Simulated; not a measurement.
# B2H2I2, PBEsol: a self-consistent calculation at fixed positions

Program: an electronic-structure code (development build), plane waves with its own PAW datasets. The cell is a known structure type with other elements put in, then strained and with its atoms displaced. It was generated, and needn't be a real material.

## Input

Lengths are in Å, energies in eV and positions fractional. Keys for the starting density, mixing and convergence are left out.

```yaml
crystal:
  lattice:
    - [3.683733, -0.074587, 0.034757]
    - [-0.074587, 3.806495, 0.041279]
    - [0.076336, 0.09066, 8.32834]
  atoms:
    - { symbol: B, position: [0.998611, 0.495016, 0.156669] }
    - { symbol: B, position: [0.495487, 0.994007, 0.831206] }
    - { symbol: H, position: [0.02863, 0.982965, 0.987186] }
    - { symbol: H, position: [0.482932, 0.488927, 0.0125] }
    - { symbol: I, position: [0.994759, 0.499201, 0.685977] }
    - { symbol: I, position: [0.516369, 0.026241, 0.32854] }
kpoints:
  mp_grid: { grid: [5, 5, 2], shift: [0.0, 0.0, 0.5] }
magnetization:
  spin_polarized: false
scf:
  occupations: { method: fermi_dirac }
  lower_state_search: "off"
hamiltonian:
  pseudopotentials: { kind: paw }
  xc: pbesol
basis:
  ecutwfc: 420
```

## Result

- Free energy: -15191.2565 eV per cell, -2531.8761 eV per atom (its zero depends on the PAW datasets)
- Energy extrapolated to zero smearing: -15191.2105 eV per cell
- Valence electrons: 42
- k-points at the start of the run: 25
- Spin: not polarised

Electrons near each atom are the smooth valence density's integral over a sphere (radii in Å: B 1.15, H 0.66, I 1.40). The spheres may overlap, only waves up to 11 Å⁻¹ are summed, and the values aren't ionic charges.

| Atom | Electrons |
|---|---|
| B 1 | 1.89 |
| B 2 | 1.91 |
| H 3 | 0.44 |
| H 4 | 0.45 |
| I 5 | 14.94 |
| I 6 | 14.94 |

Long-wave Fourier components of the smooth valence density, as its integral over the cell times exp(-iG·r), in electrons:

| h k l | d, Å | Re | Im |
|---|---|---|---|
| 0 0 1 | 8.326 | -8.94 | 0.71 |
| 0 0 2 | 4.163 | -15.8 | 1.33 |
| 0 1 0 | 3.804 | -0.15 | -1.98 |
| 1 0 0 | 3.681 | 0.02 | 1.35 |
| 0 1 1 | 3.489 | -2.62 | -16.7 |
| 0 1 -1 | 3.431 | 0.72 | 18.4 |
| 1 0 1 | 3.391 | 1.68 | 16.8 |
| 1 0 -1 | 3.343 | 0.24 | -18.5 |
| 0 1 2 | 2.840 | 2.51 | 17.7 |
| 1 0 2 | 2.784 | -1.77 | -17.0 |
| 0 1 -2 | 2.777 | 0.07 | -15.5 |
| 0 0 3 | 2.775 | 17.2 | -2.72 |
| 1 0 -2 | 2.732 | -0.67 | 14.9 |
| 1 -1 0 | 2.700 | -19.0 | -0.93 |

This state isn't known to be the ground state.
